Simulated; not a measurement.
# Tl2CdGePd4, r2SCAN: a self-consistent calculation at fixed positions

Program: an electronic-structure code (development build), plane waves with its own PAW datasets. The cell is a known structure type with other elements put in, at an estimated volume. It was generated, and needn't be a real material.

## Input

Lengths are in Å, energies in eV and positions fractional. Keys for the starting density, mixing and convergence are left out.

```yaml
crystal:
  lattice:
    - [-3.689303, 3.689303, 3.114947]
    - [3.689303, -3.689303, 3.114947]
    - [3.689303, 3.689303, -3.114947]
  atoms:
    - { symbol: Tl, position: [0.5, 0.0, 0.5] }
    - { symbol: Tl, position: [0.0, 0.5, 0.5] }
    - { symbol: Cd, position: [0.5, 0.5, 0.0] }
    - { symbol: Ge, position: [0.0, 0.0, 0.0] }
    - { symbol: Pd, position: [0.94972, 0.94972, 0.34988] }
    - { symbol: Pd, position: [0.05028, 0.40016, 0.0] }
    - { symbol: Pd, position: [0.59984, 0.59984, 0.65012] }
    - { symbol: Pd, position: [0.40016, 0.05028, 0.0] }
kpoints:
  mp_grid: { grid: [4, 4, 4], shift: [0.5, 0.5, 0.5] }
magnetization:
  spin_polarized: false
scf:
  occupations: { method: fermi_dirac }
  lower_state_search: "off"
hamiltonian:
  pseudopotentials: { kind: paw }
  xc: r2scan
basis:
  ecutwfc: 500
```

## Result

- Free energy: -63430.3873 eV per cell, -7928.7984 eV per atom (its zero depends on the PAW datasets)
- Energy extrapolated to zero smearing: -63430.3201 eV per cell
- Valence electrons: 132
- k-points at the start of the run: 11
- Spin: not polarised

Electrons near each atom are the smooth valence density's integral over a sphere (radii in Å: Tl 1.40, Cd 1.40, Ge 1.40, Pd 1.40). The spheres may overlap, only waves up to 11 Å⁻¹ are summed, and the values aren't ionic charges.

| Atom | Electrons |
|---|---|
| Tl 1 | 11.27 |
| Tl 2 | 11.27 |
| Cd 3 | 19.01 |
| Ge 4 | 13.50 |
| Pd 5 | 17.31 |
| Pd 6 | 17.31 |
| Pd 7 | 17.31 |
| Pd 8 | 17.31 |

Long-wave Fourier components of the smooth valence density, as its integral over the cell times exp(-iG·r), in electrons:

| h k l | d, Å | Re | Im |
|---|---|---|---|
| 0 0 1 | 5.218 | 21.6 | 0.00 |
| 1 -1 0 | 5.218 | 21.6 | 0.00 |
| 0 1 0 | 4.760 | -0.74 | 0.00 |
| 0 1 -1 | 4.760 | -0.74 | 0.00 |
| 1 0 0 | 4.760 | -0.74 | 0.00 |
| 1 0 -1 | 4.760 | -0.74 | 0.00 |
| 1 -1 1 | 3.689 | 11.3 | 0.00 |
| 1 -1 -1 | 3.689 | 11.3 | 0.00 |
| 1 1 -1 | 3.115 | -7.80 | 0.00 |
| 2 -1 0 | 2.916 | -5.62 | 32.6 |
| 0 1 1 | 2.916 | -5.62 | -32.6 |
| 0 1 -2 | 2.916 | -5.62 | -32.6 |
| 1 0 1 | 2.916 | -5.62 | -32.6 |
| 1 0 -2 | 2.916 | -5.62 | -32.6 |

This state isn't known to be the ground state.
